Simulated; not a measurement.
# GdCuGa3, PBE: a self-consistent calculation at fixed positions

Program: an electronic-structure code (development build), plane waves with its own PAW datasets. The cell is strained, with displaced atoms. It was generated, and needn't be a real material.

## Input

Lengths are in Å, energies in eV and positions fractional. Keys for the starting density, mixing and convergence are left out.

```yaml
crystal:
  lattice:
    - [0.07818, 4.124626, -0.041758]
    - [4.03721, 0.07818, -0.077468]
    - [2.156743, 2.154793, -5.232852]
  atoms:
    - { symbol: Gd, position: [0.131037, 0.105781, 0.755466] }
    - { symbol: Cu, position: [0.514852, 0.501668, 0.972369] }
    - { symbol: Ga, position: [0.876601, 0.374226, 0.269656] }
    - { symbol: Ga, position: [0.384553, 0.859418, 0.242326] }
    - { symbol: Ga, position: [0.750871, 0.731788, 0.539819] }
kpoints:
  mp_grid: { grid: [5, 5, 4], shift: [0.5, 0.5, 0.5] }
magnetization:
  spin_polarized: false
scf:
  occupations: { method: gaussian, width: 0.0212 }
  lower_state_search: "off"
hamiltonian:
  pseudopotentials: { kind: paw }
  xc: pbe
basis:
  ecutwfc: 420
```

## Result

- Free energy: -27301.0927 eV per cell, -5460.2185 eV per atom (its zero depends on the PAW datasets)
- Energy extrapolated to zero smearing: -27301.0921 eV per cell
- Valence electrons: 76
- k-points at the start of the run: 50
- Spin: not polarised

Electrons near each atom are the smooth valence density's integral over a sphere (radii in Å: Gd 1.40, Cu 1.40, Ga 1.40). The spheres may overlap, only waves up to 11 Å⁻¹ are summed, and the values aren't ionic charges.

| Atom | Electrons |
|---|---|
| Gd 1 | 15.89 |
| Cu 2 | 18.87 |
| Ga 3 | 12.26 |
| Ga 4 | 12.24 |
| Ga 5 | 12.49 |

Long-wave Fourier components of the smooth valence density, as its integral over the cell times exp(-iG·r), in electrons:

| h k l | d, Å | Re | Im |
|---|---|---|---|
| 0 0 1 | 5.170 | 5.70 | -2.06 |
| 1 0 1 | 3.854 | -10.0 | -3.80 |
| 0 1 1 | 3.806 | -7.23 | -1.20 |
| 1 0 0 | 3.804 | -7.70 | 2.91 |
| 0 1 0 | 3.710 | -8.02 | 3.24 |
| 1 1 1 | 2.938 | 15.7 | 0.62 |
| 1 -1 0 | 2.830 | 15.1 | -2.28 |
| 0 1 2 | 2.670 | -14.3 | 7.00 |
| 1 0 2 | 2.670 | -16.7 | 13.3 |
| 1 0 -1 | 2.619 | -19.0 | -12.4 |
| 1 1 2 | 2.601 | 6.23 | 32.0 |
| 0 0 2 | 2.585 | -5.43 | 2.46 |
| 0 1 -1 | 2.572 | -15.2 | -12.1 |
| 1 1 0 | 2.510 | 6.05 | -27.4 |

This state isn't known to be the ground state.
